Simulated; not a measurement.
# RhZr, PBE: a self-consistent calculation at fixed positions

Program: an electronic-structure code (development build), plane waves with its own PAW datasets. The cell matches entry 1523579 of the Crystallography Open Database, at 0.977 times its volume per atom.

## Input

Lengths are in Å, energies in eV and positions fractional. Keys for the starting density, mixing and convergence are left out.

```yaml
crystal:
  lattice:
    - [3.26905, 0.0, 0.0]
    - [0.0, 3.26905, 0.0]
    - [0.0, 0.0, 3.26905]
  atoms:
    - { symbol: Rh, position: [0.0, 0.0, 0.0] }
    - { symbol: Zr, position: [0.5, 0.5, 0.5] }
kpoints:
  mp_grid: { grid: [6, 6, 6], shift: [0.0, 0.0, 0.0] }
magnetization:
  spin_polarized: false
scf:
  occupations: { method: fermi_dirac }
  lower_state_search: "off"
hamiltonian:
  pseudopotentials: { kind: paw }
  xc: pbe
basis:
  ecutwfc: 420
```

## Result

- Free energy: -10588.2629 eV per cell, -5294.1315 eV per atom (its zero depends on the PAW datasets)
- Energy extrapolated to zero smearing: -10588.2342 eV per cell
- Valence electrons: 29
- k-points at the start of the run: 20
- Spin: not polarised

Electrons near each atom are the smooth valence density's integral over a sphere (radii in Å: Rh 1.40, Zr 1.40). The spheres may overlap, only waves up to 11 Å⁻¹ are summed, and the values aren't ionic charges.

| Atom | Electrons |
|---|---|
| Rh 1 | 16.38 |
| Zr 2 | 10.12 |

Long-wave Fourier components of the smooth valence density, as its integral over the cell times exp(-iG·r), in electrons:

| h k l | d, Å | Re | Im |
|---|---|---|---|
| 0 0 1 | 3.269 | 5.00 | 0.00 |
| 0 1 0 | 3.269 | 5.00 | 0.00 |
| 1 0 0 | 3.269 | 5.00 | 0.00 |
| 0 1 1 | 2.312 | 12.2 | 0.00 |
| 0 1 -1 | 2.312 | 12.2 | 0.00 |
| 1 0 1 | 2.312 | 12.2 | 0.00 |
| 1 0 -1 | 2.312 | 12.2 | 0.00 |
| 1 1 0 | 2.312 | 12.2 | 0.00 |
| 1 -1 0 | 2.312 | 12.2 | 0.00 |
| 1 1 1 | 1.887 | 3.18 | 0.00 |
| 1 1 -1 | 1.887 | 3.18 | 0.00 |
| 1 -1 1 | 1.887 | 3.18 | 0.00 |
| 1 -1 -1 | 1.887 | 3.18 | 0.00 |
| 0 0 2 | 1.635 | 6.50 | 0.00 |

This state isn't known to be the ground state.
